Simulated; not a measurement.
# Ti4Cl4O4, r2SCAN +U: a self-consistent calculation at fixed positions

Program: an electronic-structure code (development build), plane waves with its own PAW datasets. The cell matches entry 1538554 of the Crystallography Open Database, at 0.986 times its volume per atom.

## Input

Lengths are in Å, energies in eV and positions fractional. Keys for the starting density, mixing and convergence are left out.

```yaml
crystal:
  lattice:
    - [3.77265957, 3.36453544, 0.0]
    - [0.0, 3.36453544, 7.99326024]
    - [3.77265957, 0.0, 7.99326024]
  atoms:
    - { symbol: Ti, position: [0.189, 0.311, 0.811] }
    - { symbol: Ti, position: [0.689, 0.811, 0.311] }
    - { symbol: Ti, position: [0.311, 0.689, 0.189] }
    - { symbol: Ti, position: [0.811, 0.189, 0.689] }
    - { symbol: Cl, position: [0.34, 0.66, 0.66] }
    - { symbol: Cl, position: [0.84, 0.16, 0.16] }
    - { symbol: Cl, position: [0.16, 0.34, 0.34] }
    - { symbol: Cl, position: [0.66, 0.84, 0.84] }
    - { symbol: O, position: [0.0325, 0.9675, 0.9675] }
    - { symbol: O, position: [0.5325, 0.4675, 0.4675] }
    - { symbol: O, position: [0.4675, 0.0325, 0.0325] }
    - { symbol: O, position: [0.9675, 0.5325, 0.5325] }
kpoints:
  mp_grid: { grid: [4, 4, 4], shift: [0.5, 0.0, 0.5] }
magnetization:
  spin_polarized: true
scf:
  occupations: { method: fermi_dirac }
hamiltonian:
  pseudopotentials: { kind: paw }
  xc: r2scan
  hubbard: { projectors: atomic, sites: [{ species: Ti, l: d, u_eff: 5.35 }] }
basis:
  ecutwfc: 500
```

## Result

- Free energy: -16628.0871 eV per cell, -1385.6739 eV per atom (its zero depends on the PAW datasets)
- Energy extrapolated to zero smearing: -16628.0871 eV per cell
- Valence electrons: 100
- k-points at the start of the run: 32 (the crystal's symmetry wasn't imposed)
- Spin: collinear
- Total spin moment of the cell: about 0.0 μB

Electrons near each atom are the smooth valence density's integral over a sphere (radii in Å: Ti 1.40, Cl 1.28, O 0.95). The spheres may overlap, only waves up to 11 Å⁻¹ are summed, and the values aren't ionic charges. The spin moments are the program's own, from other spheres that don't overlap.

| Atom | Electrons | Spin moment, μB |
|---|---|---|
| Ti 1 | 11.35 | -0.69 |
| Ti 2 | 11.35 | 0.69 |
| Ti 3 | 11.35 | -0.69 |
| Ti 4 | 11.35 | 0.69 |
| Cl 5 | 6.38 | 0.00 |
| Cl 6 | 6.38 | 0.00 |
| Cl 7 | 6.38 | 0.00 |
| Cl 8 | 6.38 | 0.00 |
| O 9 | 5.85 | 0.00 |
| O 10 | 5.85 | 0.00 |
| O 11 | 5.85 | 0.00 |
| O 12 | 5.85 | 0.00 |

Long-wave Fourier components of the smooth valence density, as its integral over the cell times exp(-iG·r), in electrons:

| h k l | d, Å | Re | Im |
|---|---|---|---|
| 0 1 1 | 7.993 | 41.7 | 0.00 |
| 0 2 2 | 3.997 | 3.28 | 0.00 |
| 1 -1 0 | 3.412 | 0.00 | 29.1 |
| 1 1 2 | 3.412 | 0.00 | -29.1 |
| 1 2 1 | 3.101 | 0.00 | 14.2 |
| 1 0 -1 | 3.101 | 0.00 | -14.2 |
| 1 -2 -1 | 2.743 | 0.00 | 5.13 |
| 1 2 3 | 2.743 | 0.00 | -5.13 |
| 0 3 3 | 2.664 | -0.43 | 0.00 |
| 1 3 2 | 2.574 | 0.00 | 45.4 |
| 1 -1 -2 | 2.574 | 0.00 | -45.4 |
| 0 1 -1 | 2.511 | 1.49 | 0.00 |
| 2 1 1 | 2.511 | 1.48 | 0.00 |
| 0 2 0 | 2.396 | -6.99 | 0.00 |

This state isn't known to be the ground state.
